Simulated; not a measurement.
# O3Se2Co2La2, PBEsol: a self-consistent calculation at fixed positions

Program: an electronic-structure code (development build), plane waves with its own PAW datasets. The cell matches entry 4102406 of the Crystallography Open Database, at 0.972 times its volume per atom.

## Input

Lengths are in Å, energies in eV and positions fractional. Keys for the starting density, mixing and convergence are left out.

```yaml
crystal:
  lattice:
    - [0.0, 4.031199, 0.0]
    - [4.031258, 0.0, 0.0]
    - [2.015629, 2.0156, -9.122509]
  atoms:
    - { symbol: O, position: [0.25, 0.75, 0.5] }
    - { symbol: O, position: [0.75, 0.25, 0.5] }
    - { symbol: O, position: [0.5, 0.5, 0.0] }
    - { symbol: Se, position: [0.09533, 0.09533, 0.80934] }
    - { symbol: Se, position: [0.90467, 0.90467, 0.19066] }
    - { symbol: Co, position: [0.0, 0.5, 0.0] }
    - { symbol: Co, position: [0.5, 0.0, 0.0] }
    - { symbol: La, position: [0.6837, 0.6837, 0.6326] }
    - { symbol: La, position: [0.3163, 0.3163, 0.3674] }
kpoints:
  mp_grid: { grid: [5, 5, 2], shift: [0.5, 0.5, 0.5] }
magnetization:
  spin_polarized: true
  magnetic_field: 68.02
scf:
  occupations: { method: fermi_dirac }
hamiltonian:
  pseudopotentials: { kind: paw }
  xc: pbesol
basis:
  ecutwfc: 420
```

## Result

- Free energy: -35048.8084 eV per cell, -3894.3120 eV per atom (its zero depends on the PAW datasets)
- Energy extrapolated to zero smearing: -35048.7343 eV per cell
- Valence electrons: 106
- k-points at the start of the run: 25
- Spin: collinear
- Total spin moment of the cell: about 5.7 μB

Electrons near each atom are the smooth valence density's integral over a sphere (radii in Å: O 0.95, Se 1.40, Co 1.39, La 1.40). The spheres may overlap, only waves up to 11 Å⁻¹ are summed, and the values aren't ionic charges. The spin moments are the program's own, from other spheres that don't overlap.

| Atom | Electrons | Spin moment, μB |
|---|---|---|
| O 1 | 5.71 | 0.02 |
| O 2 | 5.71 | 0.02 |
| O 3 | 5.65 | 0.33 |
| Se 4 | 15.09 | 0.20 |
| Se 5 | 15.09 | 0.20 |
| Co 6 | 16.46 | 2.20 |
| Co 7 | 16.46 | 2.20 |
| La 8 | 8.30 | 0.02 |
| La 9 | 8.30 | 0.02 |

Long-wave Fourier components of the smooth valence density, as its integral over the cell times exp(-iG·r), in electrons:

| h k l | d, Å | Re | Im |
|---|---|---|---|
| 0 0 1 | 9.123 | 24.9 | 0.00 |
| 0 0 2 | 4.561 | 24.4 | 0.00 |
| 0 1 0 | 3.936 | 11.1 | 0.00 |
| 0 1 1 | 3.936 | 11.1 | 0.00 |
| 1 0 0 | 3.936 | 11.1 | 0.00 |
| 1 0 1 | 3.936 | 11.1 | 0.00 |
| 0 1 2 | 3.360 | -0.83 | 0.00 |
| 0 1 -1 | 3.360 | -0.83 | 0.00 |
| 1 0 2 | 3.360 | -0.83 | 0.00 |
| 1 0 -1 | 3.360 | -0.83 | 0.00 |
| 0 0 3 | 3.041 | 7.23 | 0.00 |
| 1 1 1 | 2.850 | -0.40 | 0.00 |
| 1 -1 0 | 2.850 | -0.40 | 0.00 |
| 1 1 0 | 2.721 | -8.25 | 0.00 |

This state isn't known to be the ground state.
